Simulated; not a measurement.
# O3Cu2Sr, a composed functional: a self-consistent calculation at fixed positions

Program: an electronic-structure code (development build), plane waves with its own PAW datasets. The cell matches entry 4124613 of the Crystallography Open Database, at 1.005 times its volume per atom.

## Input

Lengths are in Å, energies in eV and positions fractional. Keys for the starting density, mixing and convergence are left out.

```yaml
crystal:
  lattice:
    - [1.96878189, 5.79066163, 0.0]
    - [1.96878189, -5.79066163, 0.0]
    - [0.0, 0.0, -3.49816479]
  atoms:
    - { symbol: O, position: [0.5, 0.5, 0.0] }
    - { symbol: Cu, position: [0.3342, 0.6658, 0.0] }
    - { symbol: Cu, position: [0.6658, 0.3342, 0.0] }
    - { symbol: O, position: [0.1699, 0.8301, 0.0] }
    - { symbol: O, position: [0.8301, 0.1699, 0.0] }
    - { symbol: Sr, position: [0.0, 0.0, 0.5] }
kpoints:
  mp_grid: { grid: [5, 5, 5], shift: [0.5, 0.5, 0.0] }
magnetization:
  spin_polarized: false
scf:
  occupations: { method: cold, width: 0.1091 }
  lower_state_search: "off"
hamiltonian:
  pseudopotentials: { kind: paw }
  xc: { exchange: pbe, correlation: pbe }
basis:
  ecutwfc: 420
```

## Result

- Free energy: -18497.3111 eV per cell, -3082.8852 eV per atom (its zero depends on the PAW datasets)
- Energy extrapolated to zero smearing: -18497.3091 eV per cell
- Valence electrons: 66
- k-points at the start of the run: 27
- Spin: not polarised

Electrons near each atom are the smooth valence density's integral over a sphere (radii in Å: O 0.95, Cu 1.40, Sr 1.40). The spheres may overlap, only waves up to 11 Å⁻¹ are summed, and the values aren't ionic charges.

| Atom | Electrons |
|---|---|
| O 1 | 5.68 |
| Cu 2 | 19.16 |
| Cu 3 | 19.16 |
| O 4 | 5.65 |
| O 5 | 5.65 |
| Sr 6 | 8.15 |

Long-wave Fourier components of the smooth valence density, as its integral over the cell times exp(-iG·r), in electrons:

| h k l | d, Å | Re | Im |
|---|---|---|---|
| 1 -1 0 | 5.791 | -9.69 | 0.00 |
| 0 1 0 | 3.728 | -10.2 | 0.00 |
| 1 0 0 | 3.728 | -10.2 | 0.00 |
| 0 0 1 | 3.498 | 39.9 | 0.00 |
| 1 -1 1 | 2.994 | -19.0 | 0.00 |
| 1 -1 -1 | 2.994 | -19.0 | 0.00 |
| 2 -2 0 | 2.895 | -9.60 | 0.00 |
| 1 -2 0 | 2.757 | 19.3 | 0.00 |
| 2 -1 0 | 2.757 | 19.3 | 0.00 |
| 0 1 1 | 2.551 | -17.4 | 0.00 |
| 0 1 -1 | 2.551 | -17.4 | 0.00 |
| 1 0 1 | 2.551 | -17.4 | 0.00 |
| 1 0 -1 | 2.551 | -17.4 | 0.00 |
| 2 -2 1 | 2.231 | -15.3 | 0.00 |

This state isn't known to be the ground state.
